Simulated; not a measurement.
# VF3K, PBE +U: a self-consistent calculation at fixed positions

Program: an electronic-structure code (development build), plane waves with its own PAW datasets. The cell is a known structure type with other elements put in, at an estimated volume. It was generated, and needn't be a real material.

## Input

Lengths are in Å, energies in eV and positions fractional. Keys for the starting density, mixing and convergence are left out.

```yaml
crystal:
  lattice:
    - [4.34288682, 0.0, 0.0]
    - [0.0, 4.34288682, 0.0]
    - [0.0, 0.0, 4.34288682]
  atoms:
    - { symbol: V, position: [0.0, 0.0, 0.0], spin: 2.0 }
    - { symbol: F, position: [0.5, 0.0, 0.0] }
    - { symbol: F, position: [0.0, 0.5, 0.0] }
    - { symbol: F, position: [0.0, 0.0, 0.5] }
    - { symbol: K, position: [0.5, 0.5, 0.5] }
kpoints:
  mp_grid: { grid: [4, 4, 4], shift: [0.0, 0.0, 0.0] }
magnetization:
  spin_polarized: true
scf:
  occupations: { method: fermi_dirac }
hamiltonian:
  pseudopotentials: { kind: paw }
  xc: pbe
  hubbard:
    sites: [{ species: V, l: d, u_eff: 5.17 }]
    projectors: all-electron-ortho-atomic
basis:
  ecutwfc: 420
```

## Result

- Free energy: -6878.8206 eV per cell, -1375.7641 eV per atom (its zero depends on the PAW datasets)
- Energy extrapolated to zero smearing: -6878.8206 eV per cell
- Valence electrons: 43
- k-points at the start of the run: 10
- Spin: collinear
- Total spin moment of the cell: about 3.0 μB

Electrons near each atom are the smooth valence density's integral over a sphere (radii in Å: V 1.40, F 0.96, K 1.40). The spheres may overlap, only waves up to 11 Å⁻¹ are summed, and the values aren't ionic charges. The spin moments are the program's own, from other spheres that don't overlap.

| Atom | Electrons | Spin moment, μB |
|---|---|---|
| V 1 | 11.85 | 2.35 |
| F 2 | 6.71 | 0.01 |
| F 3 | 6.71 | 0.01 |
| F 4 | 6.71 | 0.01 |
| K 5 | 7.79 | 0.00 |

Eigenvalues of the Hubbard occupation matrices (spin up; spin down):

- V 1 3d: 0.09 0.09 1.00 1.00 1.00; 0.03 0.03 0.03 0.07 0.07

Long-wave Fourier components of the smooth valence density, as its integral over the cell times exp(-iG·r), in electrons:

| h k l | d, Å | Re | Im |
|---|---|---|---|
| 0 0 1 | 4.343 | 9.92 | 0.00 |
| 0 1 0 | 4.343 | 9.92 | 0.00 |
| 1 0 0 | 4.343 | 9.92 | 0.00 |
| 0 1 1 | 3.071 | 7.99 | 0.00 |
| 0 1 -1 | 3.071 | 7.99 | 0.00 |
| 1 0 1 | 3.071 | 7.99 | 0.00 |
| 1 0 -1 | 3.071 | 7.99 | 0.00 |
| 1 1 0 | 3.071 | 7.99 | 0.00 |
| 1 -1 0 | 3.071 | 7.99 | 0.00 |
| 1 1 1 | 2.507 | -11.6 | 0.00 |
| 1 1 -1 | 2.507 | -11.6 | 0.00 |
| 1 -1 1 | 2.507 | -11.6 | 0.00 |
| 1 -1 -1 | 2.507 | -11.6 | 0.00 |
| 0 0 2 | 2.171 | 22.8 | 0.00 |

This state isn't known to be the ground state.
